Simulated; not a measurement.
# F8Cs2As2, a composed functional: a self-consistent calculation at fixed positions

Program: an electronic-structure code (development build), plane waves with its own PAW datasets. The cell is a slab in vacuum. It was generated, and needn't be a real material.

## Input

Lengths are in Å, energies in eV and positions fractional. Keys for the starting density, mixing and convergence are left out.

```yaml
crystal:
  lattice:
    - [8.241038, 0.0, 0.0]
    - [-0.02665, -4.86651, 0.0]
    - [0.0, 0.0, 14.598914]
  atoms:
    - { symbol: F, position: [0.648852, 0.971601, 0.096068] }
    - { symbol: F, position: [0.265225, 0.479947, 0.047245] }
    - { symbol: Cs, position: [0.580685, 0.79336, 0.321079] }
    - { symbol: Cs, position: [0.07158, 0.293802, 0.243288] }
    - { symbol: F, position: [0.837924, 0.366269, 0.072388] }
    - { symbol: F, position: [0.094091, 0.877497, 0.079558] }
    - { symbol: As, position: [0.633915, 0.283148, 0.074585] }
    - { symbol: As, position: [0.248454, 0.7864, 0.043098] }
    - { symbol: F, position: [0.687146, 0.356, 0.210191] }
    - { symbol: F, position: [0.942039, 0.81947, 0.353273] }
    - { symbol: F, position: [0.34132, 0.305516, 0.376661] }
    - { symbol: F, position: [0.287576, 0.783377, 0.174182] }
kpoints:
  mp_grid: { grid: [3, 4, 1], shift: [0.5, 0.5, 0.0] }
magnetization:
  spin_polarized: false
scf:
  occupations: { method: fermi_dirac, width: 0.031 }
  lower_state_search: "off"
hamiltonian:
  pseudopotentials: { kind: paw }
  xc: { exchange: rpbe, correlation: lda }
basis:
  ecutwfc: 420
```

## Result

- Free energy: -27841.7832 eV per cell, -2320.1486 eV per atom (its zero depends on the PAW datasets)
- Energy extrapolated to zero smearing: -27841.7581 eV per cell
- Valence electrons: 104
- k-points at the start of the run: 6
- Spin: not polarised

Electrons near each atom are the smooth valence density's integral over a sphere (radii in Å: F 0.96, Cs 1.40, As 1.40). The spheres may overlap, only waves up to 11 Å⁻¹ are summed, and the values aren't ionic charges.

| Atom | Electrons |
|---|---|
| F 1 | 6.94 |
| F 2 | 7.04 |
| Cs 3 | 6.70 |
| Cs 4 | 6.71 |
| F 5 | 6.77 |
| F 6 | 7.14 |
| As 7 | 15.77 |
| As 8 | 17.91 |
| F 9 | 6.66 |
| F 10 | 6.61 |
| F 11 | 6.60 |
| F 12 | 6.71 |

Long-wave Fourier components of the smooth valence density, as the integral over the cell of the density times exp(-iG·r), in electrons:

| h k l | d, Å | Re | Im |
|---|---|---|---|
| 0 0 1 | 14.599 | 43.5 | -62.5 |
| 1 0 0 | 8.241 | -5.74 | -6.18 |
| 0 0 2 | 7.300 | 12.0 | -29.0 |
| 1 0 1 | 7.176 | -2.57 | -1.55 |
| 1 0 -1 | 7.176 | -4.35 | -7.19 |
| 1 0 2 | 5.464 | -0.34 | -5.34 |
| 1 0 -2 | 5.464 | -4.83 | -12.6 |
| 0 1 0 | 4.867 | -1.63 | 0.90 |
| 0 0 3 | 4.866 | 19.4 | -39.3 |
| 0 1 1 | 4.617 | -2.55 | 1.03 |
| 0 1 -1 | 4.617 | -0.31 | -0.14 |
| 1 -1 0 | 4.200 | -20.7 | -9.33 |
| 1 0 3 | 4.190 | -1.36 | -2.59 |
| 1 0 -3 | 4.190 | 4.58 | -12.6 |

This state isn't known to be the ground state.
